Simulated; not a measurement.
# Fe4Na4O8, PBE +U: a self-consistent calculation at fixed positions

Program: an electronic-structure code (development build), plane waves with its own PAW datasets. The cell matches entry 1008927 of the Crystallography Open Database, at 0.976 times its volume per atom.

## Input

Lengths are in Å, energies in eV and positions fractional. Keys for the starting density, mixing and convergence are left out.

```yaml
crystal:
  lattice:
    - [5.62649159, 0.0, 0.0]
    - [0.0, 7.07874541, 0.0]
    - [0.0, 0.0, 5.33385848]
  atoms:
    - { symbol: Fe, position: [0.062, 0.13, 0.0] }
    - { symbol: Fe, position: [0.938, 0.87, 0.5] }
    - { symbol: Fe, position: [0.438, 0.63, 0.5] }
    - { symbol: Fe, position: [0.562, 0.37, 0.0] }
    - { symbol: Na, position: [0.416, 0.151, 0.489] }
    - { symbol: Na, position: [0.584, 0.849, 0.989] }
    - { symbol: Na, position: [0.084, 0.651, 0.989] }
    - { symbol: Na, position: [0.916, 0.349, 0.489] }
    - { symbol: O, position: [0.043, 0.084, 0.339] }
    - { symbol: O, position: [0.957, 0.916, 0.839] }
    - { symbol: O, position: [0.457, 0.584, 0.839] }
    - { symbol: O, position: [0.543, 0.416, 0.339] }
    - { symbol: O, position: [0.38, 0.153, 0.927] }
    - { symbol: O, position: [0.62, 0.847, 0.427] }
    - { symbol: O, position: [0.12, 0.653, 0.427] }
    - { symbol: O, position: [0.88, 0.347, 0.927] }
kpoints:
  mp_grid: { grid: [3, 3, 4], shift: [0.5, 0.0, 0.0] }
magnetization:
  spin_polarized: true
scf:
  occupations: { method: methfessel_paxton, width: 0.0222 }
hamiltonian:
  pseudopotentials: { kind: paw }
  xc: pbe
  hubbard:
    projectors: all-electron-ortho-atomic
    sites: [{ species: Fe, l: d, u_eff: 4.75 }]
basis:
  ecutwfc: 420
```

## Result

- Free energy: -28402.2673 eV per cell, -1775.1417 eV per atom (its zero depends on the PAW datasets)
- Energy extrapolated to zero smearing: -28402.2673 eV per cell
- Valence electrons: 148
- k-points at the start of the run: 19 (the crystal's symmetry wasn't imposed)
- Spin: collinear
- Total spin moment of the cell: about 0.0 μB

Electrons near each atom are the smooth valence density's integral over a sphere (radii in Å: Fe 1.40, Na 1.40, O 0.95). The spheres may overlap, only waves up to 11 Å⁻¹ are summed, and the values aren't ionic charges. The spin moments are the program's own, from other spheres that don't overlap.

| Atom | Electrons | Spin moment, μB |
|---|---|---|
| Fe 1 | 16.48 | -3.58 |
| Fe 2 | 16.48 | 3.58 |
| Fe 3 | 16.48 | -3.58 |
| Fe 4 | 16.48 | 3.58 |
| Na 5 | 8.47 | 0.00 |
| Na 6 | 8.47 | 0.00 |
| Na 7 | 8.47 | 0.00 |
| Na 8 | 8.47 | 0.00 |
| O 9 | 5.77 | 0.00 |
| O 10 | 5.77 | 0.00 |
| O 11 | 5.77 | 0.00 |
| O 12 | 5.77 | 0.00 |
| O 13 | 5.73 | -0.01 |
| O 14 | 5.73 | 0.01 |
| O 15 | 5.73 | -0.01 |
| O 16 | 5.73 | 0.01 |

Long-wave Fourier components of the smooth valence density, as its integral over the cell times exp(-iG·r), in electrons:

| h k l | d, Å | Re | Im |
|---|---|---|---|
| 1 1 0 | 4.405 | 27.0 | 0.00 |
| 1 -1 0 | 4.405 | 27.0 | 0.00 |
| 0 1 1 | 4.260 | -3.09 | -23.6 |
| 0 1 -1 | 4.260 | 3.09 | -23.6 |
| 0 2 0 | 3.539 | -9.10 | 0.00 |
| 1 1 1 | 3.396 | -1.03 | -8.60 |
| 1 1 -1 | 3.396 | 1.03 | -8.60 |
| 1 -1 1 | 3.396 | -1.03 | -8.60 |
| 1 -1 -1 | 3.396 | 1.03 | -8.60 |
| 1 2 0 | 2.996 | -45.7 | 0.00 |
| 1 -2 0 | 2.996 | 45.7 | 0.00 |
| 2 0 0 | 2.813 | 59.5 | 0.00 |
| 0 0 2 | 2.667 | 69.6 | 32.0 |
| 2 1 0 | 2.614 | 6.02 | 0.00 |

This state isn't known to be the ground state.
